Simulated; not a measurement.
# TiAg, a composed functional: a self-consistent calculation at fixed positions

Program: an electronic-structure code (development build), plane waves with its own PAW datasets. The cell is a known structure type with other elements put in, at an estimated volume. It was generated, and needn't be a real material.

## Input

Lengths are in Å, energies in eV and positions fractional. Keys for the starting density, mixing and convergence are left out.

```yaml
crystal:
  lattice:
    - [0.0, 2.409636, 2.409636]
    - [2.409636, 0.0, 2.409636]
    - [2.409636, 2.409636, 0.0]
  atoms:
    - { symbol: Ti, position: [0.0, 0.0, 0.0] }
    - { symbol: Ag, position: [0.5, 0.5, 0.5] }
kpoints:
  mp_grid: { grid: [6, 6, 6], shift: [0.0, 0.0, 0.0] }
magnetization:
  spin_polarized: false
scf:
  occupations: { method: fermi_dirac }
  lower_state_search: "off"
hamiltonian:
  pseudopotentials: { kind: paw }
  xc: { exchange: rpbe, correlation: pbe }
basis:
  ecutwfc: 420
```

## Result

- Free energy: -10099.3116 eV per cell, -5049.6558 eV per atom (its zero depends on the PAW datasets)
- Energy extrapolated to zero smearing: -10099.2711 eV per cell
- Valence electrons: 31
- k-points at the start of the run: 16
- Spin: not polarised

Electrons near each atom are the smooth valence density's integral over a sphere (radii in Å: Ti 1.40, Ag 1.40). The spheres may overlap, only waves up to 11 Å⁻¹ are summed, and the values aren't ionic charges.

| Atom | Electrons |
|---|---|
| Ti 1 | 11.59 |
| Ag 2 | 18.84 |

Long-wave Fourier components of the smooth valence density, as its integral over the cell times exp(-iG·r), in electrons:

| h k l | d, Å | Re | Im |
|---|---|---|---|
| 0 0 1 | 2.782 | -4.98 | 0.00 |
| 0 1 0 | 2.782 | -4.98 | 0.00 |
| 1 0 0 | 2.782 | -4.98 | 0.00 |
| 1 1 1 | 2.782 | -4.98 | 0.00 |
| 0 1 1 | 2.410 | 16.3 | 0.00 |
| 1 0 1 | 2.410 | 16.3 | 0.00 |
| 1 1 0 | 2.410 | 16.3 | 0.00 |
| 0 1 -1 | 1.704 | 10.3 | 0.00 |
| 1 0 -1 | 1.704 | 10.3 | 0.00 |
| 1 1 2 | 1.704 | 10.3 | 0.00 |
| 1 2 1 | 1.704 | 10.3 | 0.00 |
| 1 -1 0 | 1.704 | 10.3 | 0.00 |
| 2 1 1 | 1.704 | 10.3 | 0.00 |
| 0 1 2 | 1.453 | -1.80 | 0.00 |

This state isn't known to be the ground state.
